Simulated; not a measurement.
# Zn2Pr2, r2SCAN: a self-consistent calculation at fixed positions

Program: an electronic-structure code (development build), plane waves with its own PAW datasets. The cell is disordered. It was generated, and needn't be a real material.

## Input

Lengths are in Å, energies in eV and positions fractional. Keys for the starting density, mixing and convergence are left out.

```yaml
crystal:
  lattice:
    - [3.904149, 0.545715, 0.793379]
    - [-1.608935, 5.284331, -0.428354]
    - [0.432487, -0.783044, 4.874144]
  atoms:
    - { symbol: Zn, position: [0.516762, 0.421369, 0.645355] }
    - { symbol: Zn, position: [0.170758, 0.710625, 0.597202] }
    - { symbol: Pr, position: [0.103135, 0.080044, 0.316489] }
    - { symbol: Pr, position: [0.845545, 0.493094, 0.08371] }
kpoints:
  mp_grid: { grid: [5, 4, 4], shift: [0.0, 0.5, 0.0] }
magnetization:
  spin_polarized: false
scf:
  occupations: { method: fermi_dirac, width: 0.0123 }
  lower_state_search: standard
hamiltonian:
  pseudopotentials: { kind: paw }
  xc: r2scan
basis:
  ecutwfc: 500
```

## Result

- Free energy: -20545.0349 eV per cell, -5136.2587 eV per atom (its zero depends on the PAW datasets)
- Energy extrapolated to zero smearing: -20545.0303 eV per cell
- Valence electrons: 50
- k-points at the start of the run: 40
- Spin: not polarised

Electrons near each atom are the smooth valence density's integral over a sphere (radii in Å: Zn 1.40, Pr 1.40). The spheres may overlap, only waves up to 11 Å⁻¹ are summed, and the values aren't ionic charges.

| Atom | Electrons |
|---|---|
| Zn 1 | 11.53 |
| Zn 2 | 11.34 |
| Pr 3 | 10.47 |
| Pr 4 | 10.54 |

Long-wave Fourier components of the smooth valence density, as its integral over the cell times exp(-iG·r), in electrons:

| h k l | d, Å | Re | Im |
|---|---|---|---|
| 0 1 0 | 5.329 | -13.1 | 0.23 |
| 0 0 1 | 4.672 | -10.6 | 1.46 |
| 0 1 -1 | 3.971 | 3.08 | 6.72 |
| 1 0 0 | 3.862 | 5.26 | -5.79 |
| 1 0 1 | 3.373 | 5.92 | 0.86 |
| 1 -1 0 | 3.305 | 1.13 | -13.2 |
| 1 -1 1 | 3.248 | -1.15 | -1.84 |
| 0 1 1 | 3.184 | -5.28 | -12.4 |
| 1 1 0 | 2.975 | 13.2 | -0.63 |
| 1 0 -1 | 2.693 | -0.19 | 18.5 |
| 0 2 0 | 2.664 | 4.44 | -0.50 |
| 1 1 1 | 2.570 | -22.4 | 0.64 |
| 0 2 -1 | 2.570 | 11.9 | 5.54 |
| 1 1 -1 | 2.453 | -0.97 | -15.2 |

This state isn't known to be the ground state.
